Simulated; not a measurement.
# Sr2CuN6V, a composed functional: a self-consistent calculation at fixed positions

Program: an electronic-structure code (development build), plane waves with its own PAW datasets. The cell is a known structure type with other elements put in, then strained and with its atoms displaced. It was generated, and needn't be a real material.

## Input

Lengths are in Å, energies in eV and positions fractional. Keys for the starting density, mixing and convergence are left out.

```yaml
crystal:
  lattice:
    - [-0.00406, 5.443912, 0.014153]
    - [5.302288, -0.00406, 0.024824]
    - [2.629874, 2.708956, -4.004674]
  atoms:
    - { symbol: Sr, position: [0.724501, 0.239817, 0.486763] }
    - { symbol: Sr, position: [0.262995, 0.744007, 0.488629] }
    - { symbol: Cu, position: [0.034097, 0.071734, 0.953977] }
    - { symbol: "N", position: [0.243476, 0.300973, 0.456966] }
    - { symbol: "N", position: [0.772838, 0.767417, 0.454714] }
    - { symbol: V, position: [0.54342, 0.524488, 0.955721] }
    - { symbol: "N", position: [0.242928, 0.271671, 0.001024] }
    - { symbol: "N", position: [0.274689, 0.805548, 0.041644] }
    - { symbol: "N", position: [0.814246, 0.756293, 0.921374] }
    - { symbol: "N", position: [0.703772, 0.214905, 0.008086] }
kpoints:
  mp_grid: { grid: [4, 4, 5], shift: [0.5, 0.0, 0.0] }
magnetization:
  spin_polarized: false
scf:
  occupations: { method: fermi_dirac }
  lower_state_search: "off"
hamiltonian:
  pseudopotentials: { kind: paw }
  xc: { exchange: slater, correlation: vwn5 }
basis:
  ecutwfc: 420
```

## Result

- Free energy: -18546.2353 eV per cell, -1854.6235 eV per atom (its zero depends on the PAW datasets)
- Energy extrapolated to zero smearing: -18546.0968 eV per cell
- Valence electrons: 82
- k-points at the start of the run: 40
- Spin: not polarised

Electrons near each atom are the smooth valence density's integral over a sphere (radii in Å: Sr 1.40, Cu 1.40, N 1.02, V 1.40). The spheres may overlap, only waves up to 11 Å⁻¹ are summed, and the values aren't ionic charges.

| Atom | Electrons |
|---|---|
| Sr 1 | 8.20 |
| Sr 2 | 8.32 |
| Cu 3 | 19.90 |
| N 4 | 4.61 |
| N 5 | 4.60 |
| V 6 | 13.65 |
| N 7 | 4.78 |
| N 8 | 4.58 |
| N 9 | 4.71 |
| N 10 | 4.77 |

Long-wave Fourier components of the smooth valence density, as its integral over the cell times exp(-iG·r), in electrons:

| h k l | d, Å | Re | Im |
|---|---|---|---|
| 1 0 0 | 4.520 | 5.32 | -1.27 |
| 1 0 1 | 4.498 | 4.18 | 1.54 |
| 0 1 0 | 4.447 | 5.92 | -5.48 |
| 0 1 1 | 4.409 | 7.42 | -5.00 |
| 0 0 1 | 4.024 | 20.0 | 4.73 |
| 1 -1 0 | 3.801 | 20.3 | 2.21 |
| 1 1 1 | 3.795 | 18.7 | -9.85 |
| 1 1 0 | 2.776 | 19.8 | -7.76 |
| 1 -1 1 | 2.768 | 22.4 | 7.19 |
| 1 -1 -1 | 2.759 | 22.4 | -7.35 |
| 1 1 2 | 2.747 | 22.1 | -2.66 |
| 2 0 1 | 2.722 | 23.6 | -0.92 |
| 0 2 1 | 2.651 | 22.0 | -6.58 |
| 1 0 -1 | 2.412 | 7.21 | -3.57 |

This state isn't known to be the ground state.
